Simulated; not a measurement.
# Ge4Fe3O8Cl, a composed functional: a self-consistent calculation at fixed positions

Program: an electronic-structure code (development build), plane waves with its own PAW datasets. The cell is a known structure type with other elements put in, at an estimated volume. It was generated, and needn't be a real material.

## Input

Lengths are in Å, energies in eV and positions fractional. Keys for the starting density, mixing and convergence are left out.

```yaml
crystal:
  lattice:
    - [3.580782, 0.0, 0.0]
    - [0.0, 3.580782, 0.0]
    - [0.0, 0.0, 13.985147]
  atoms:
    - { symbol: Ge, position: [0.0, 0.0, 0.0] }
    - { symbol: Ge, position: [0.0, 0.0, 0.237] }
    - { symbol: Ge, position: [0.0, 0.0, 0.501] }
    - { symbol: Ge, position: [0.0, 0.0, 0.745] }
    - { symbol: Fe, position: [0.5, 0.5, 0.363] }
    - { symbol: Fe, position: [0.5, 0.5, 0.619] }
    - { symbol: Fe, position: [0.5, 0.5, 0.87] }
    - { symbol: O, position: [0.5, 0.0, 0.339] }
    - { symbol: O, position: [0.0, 0.5, 0.339] }
    - { symbol: O, position: [0.5, 0.5, 0.478] }
    - { symbol: O, position: [0.5, 0.0, 0.607] }
    - { symbol: O, position: [0.0, 0.5, 0.607] }
    - { symbol: O, position: [0.5, 0.5, 0.747] }
    - { symbol: O, position: [0.5, 0.0, 0.915] }
    - { symbol: O, position: [0.0, 0.5, 0.915] }
    - { symbol: Cl, position: [0.5, 0.5, 0.121] }
kpoints:
  mp_grid: { grid: [5, 5, 2], shift: [0.5, 0.5, 0.0] }
magnetization:
  spin_polarized: false
scf:
  occupations: { method: fermi_dirac }
  lower_state_search: "off"
hamiltonian:
  pseudopotentials: { kind: paw }
  xc: { exchange: r2scan, correlation: pbe }
basis:
  ecutwfc: 500
```

## Result

- Free energy: -36288.3678 eV per cell, -2268.0230 eV per atom (its zero depends on the PAW datasets)
- Energy extrapolated to zero smearing: -36288.1763 eV per cell
- Valence electrons: 159
- k-points at the start of the run: 12
- Spin: not polarised

Electrons near each atom are the smooth valence density's integral over a sphere (radii in Å: Ge 1.40, Fe 1.40, O 0.95, Cl 1.28). The spheres may overlap, only waves up to 11 Å⁻¹ are summed, and the values aren't ionic charges.

| Atom | Electrons |
|---|---|
| Ge 1 | 12.79 |
| Ge 2 | 12.52 |
| Ge 3 | 12.49 |
| Ge 4 | 12.33 |
| Fe 5 | 18.29 |
| Fe 6 | 18.20 |
| Fe 7 | 17.29 |
| O 8 | 5.80 |
| O 9 | 5.80 |
| O 10 | 5.86 |
| O 11 | 5.84 |
| O 12 | 5.84 |
| O 13 | 5.83 |
| O 14 | 5.78 |
| O 15 | 5.78 |
| Cl 16 | 6.27 |

Long-wave Fourier components of the smooth valence density, as its integral over the cell times exp(-iG·r), in electrons:

| h k l | d, Å | Re | Im |
|---|---|---|---|
| 0 0 1 | 13.985 | -16.7 | 14.1 |
| 0 0 2 | 6.993 | 1.42 | 15.8 |
| 0 0 3 | 4.662 | 14.6 | 19.6 |
| 0 1 0 | 3.581 | -9.40 | 0.00 |
| 1 0 0 | 3.581 | -9.40 | 0.00 |
| 0 0 4 | 3.496 | -10.9 | -3.93 |
| 0 1 1 | 3.469 | 11.0 | -9.30 |
| 0 1 -1 | 3.469 | 11.0 | 9.30 |
| 1 0 1 | 3.469 | 11.0 | -9.30 |
| 1 0 -1 | 3.469 | 11.0 | 9.30 |
| 0 1 2 | 3.187 | 1.82 | -11.2 |
| 0 1 -2 | 3.187 | 1.82 | 11.2 |
| 1 0 2 | 3.187 | 1.82 | -11.2 |
| 1 0 -2 | 3.187 | 1.82 | 11.2 |

This state isn't known to be the ground state.
